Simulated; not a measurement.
# AsC2I2H, r2SCAN: a self-consistent calculation at fixed positions

Program: an electronic-structure code (development build), plane waves with its own PAW datasets. The system is an isolated atom, molecule or cluster in a periodic box.

## Input

Lengths are in Å, energies in eV and positions fractional. Keys for the starting density, mixing and convergence are left out.

```yaml
crystal:
  lattice:
    - [11.942255, 0.0, 0.0]
    - [0.0, 13.881075, 0.0]
    - [0.0, 0.0, 13.043884]
  atoms:
    - { symbol: As, position: [0.597738941, 0.346075806, 0.368287861] }
    - { symbol: C, position: [0.547357895, 0.437196801, 0.432598758] }
    - { symbol: C, position: [0.500825933, 0.518778207, 0.491983161] }
    - { symbol: I, position: [0.523976633, 0.653924194, 0.413376982] }
    - { symbol: H, position: [0.402261059, 0.515070278, 0.501019083] }
    - { symbol: I, position: [0.569270026, 0.526536683, 0.631712139] }
kpoints:
  mp_grid: { grid: [1, 1, 1], shift: [0.0, 0.0, 0.0] }
magnetization:
  spin_polarized: false
scf:
  occupations: { method: fixed }
  lower_state_search: "off"
hamiltonian:
  pseudopotentials: { kind: paw }
  xc: r2scan
basis:
  ecutwfc: 500
```

## Result

- Free energy: -20435.4082 eV per cell, -3405.9014 eV per atom (its zero depends on the PAW datasets)
- Valence electrons: 58
- k-points at the start of the run: 1
- Spin: not polarised

Electrons near each atom are the smooth valence density's integral over a sphere (radii in Å: As 1.40, C 1.06, I 1.40, H 0.66). The spheres may overlap, only waves up to 11 Å⁻¹ are summed, and the values aren't ionic charges.

| Atom | Electrons |
|---|---|
| As 1 | 14.45 |
| C 2 | 4.18 |
| C 3 | 4.24 |
| I 4 | 15.12 |
| H 5 | 0.76 |
| I 6 | 15.24 |

Long-wave Fourier components of the smooth valence density, as the integral over the cell of the density times exp(-iG·r), in electrons:

| h k l | d, Å | Re | Im |
|---|---|---|---|
| 0 1 0 | 13.881 | -42.4 | 3.38 |
| 0 0 1 | 13.044 | -43.5 | -8.93 |
| 1 0 0 | 11.942 | -51.2 | 18.3 |
| 0 1 1 | 9.506 | 27.4 | -3.59 |
| 0 1 -1 | 9.506 | 36.1 | -5.07 |
| 1 1 0 | 9.053 | 41.6 | -18.1 |
| 1 -1 0 | 9.053 | 33.4 | -8.26 |
| 1 0 1 | 8.808 | 41.4 | -4.94 |
| 1 0 -1 | 8.808 | 35.9 | -20.3 |
| 1 1 1 | 7.437 | -27.9 | 8.85 |
| 1 1 -1 | 7.437 | -33.7 | 19.7 |
| 1 -1 1 | 7.437 | -28.1 | 7.93 |
| 1 -1 -1 | 7.437 | -23.5 | -0.40 |
| 0 2 0 | 6.941 | 10.9 | -4.80 |

This state isn't known to be the ground state.
